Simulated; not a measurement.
# Mg8Yb4, r2SCAN: a self-consistent calculation at fixed positions

Program: an electronic-structure code (development build), plane waves with its own PAW datasets. The cell is strained, with displaced atoms. It was generated, and needn't be a real material.

## Input

Lengths are in Å, energies in eV and positions fractional. Keys for the starting density, mixing and convergence are left out.

```yaml
crystal:
  lattice:
    - [5.99017, -0.225541, 0.035388]
    - [-3.190409, 5.697261, 0.110845]
    - [0.057336, 0.24048, 10.21746]
  atoms:
    - { symbol: Mg, position: [0.963931, 0.720422, 0.275793] }
    - { symbol: Mg, position: [0.15798, 0.799718, 0.738535] }
    - { symbol: Mg, position: [0.327028, 0.188402, 0.241107] }
    - { symbol: Mg, position: [0.166614, 0.309847, 0.736498] }
    - { symbol: Mg, position: [0.868449, 0.157646, 0.26946] }
    - { symbol: Mg, position: [0.686179, 0.82291, 0.769553] }
    - { symbol: Yb, position: [0.342189, 0.700184, 0.123947] }
    - { symbol: Yb, position: [0.684837, 0.333568, 0.573912] }
    - { symbol: Yb, position: [0.283727, 0.641359, 0.465153] }
    - { symbol: Yb, position: [0.613683, 0.238657, 0.923042] }
    - { symbol: Mg, position: [0.994591, 0.980179, 0.00211] }
    - { symbol: Mg, position: [0.999706, 0.99575, 0.502964] }
kpoints:
  mp_grid: { grid: [4, 3, 2], shift: [0.0, 0.5, 0.0] }
magnetization:
  spin_polarized: false
scf:
  occupations: { method: fermi_dirac }
  lower_state_search: standard
hamiltonian:
  pseudopotentials: { kind: paw }
  xc: r2scan
basis:
  ecutwfc: 500
```

## Result

- Free energy: -70633.7380 eV per cell, -5886.1448 eV per atom (its zero depends on the PAW datasets)
- Energy extrapolated to zero smearing: -70633.4895 eV per cell
- Valence electrons: 176
- k-points at the start of the run: 14
- Spin: not polarised

Electrons near each atom are the smooth valence density's integral over a sphere (radii in Å: Mg 1.40, Yb 1.40). The spheres may overlap, only waves up to 11 Å⁻¹ are summed, and the values aren't ionic charges.

| Atom | Electrons |
|---|---|
| Mg 1 | 9.02 |
| Mg 2 | 8.89 |
| Mg 3 | 8.92 |
| Mg 4 | 8.89 |
| Mg 5 | 8.90 |
| Mg 6 | 8.87 |
| Yb 7 | 21.98 |
| Yb 8 | 21.96 |
| Yb 9 | 22.00 |
| Yb 10 | 21.94 |
| Mg 11 | 8.87 |
| Mg 12 | 8.90 |

Long-wave Fourier components of the smooth valence density, as its integral over the cell times exp(-iG·r), in electrons:

| h k l | d, Å | Re | Im |
|---|---|---|---|
| 0 0 1 | 10.209 | -8.82 | -0.03 |
| 0 1 0 | 5.569 | -1.29 | -0.26 |
| 1 -1 0 | 5.435 | -26.4 | -0.29 |
| 1 0 0 | 5.114 | -6.01 | -10.8 |
| 0 0 2 | 5.104 | 9.47 | -8.65 |
| 0 1 1 | 4.989 | 38.8 | -2.67 |
| 1 -1 -1 | 4.818 | -12.7 | -3.55 |
| 0 1 -1 | 4.794 | -0.96 | -3.15 |
| 1 -1 1 | 4.777 | 17.7 | -0.78 |
| 1 0 1 | 4.635 | -36.4 | -3.04 |
| 1 0 -1 | 4.512 | 9.69 | 9.45 |
| 0 1 2 | 3.854 | 1.90 | 3.64 |
| 1 -1 -2 | 3.740 | -22.9 | -8.14 |
| 1 -1 2 | 3.702 | -11.4 | 0.69 |

This state isn't known to be the ground state.
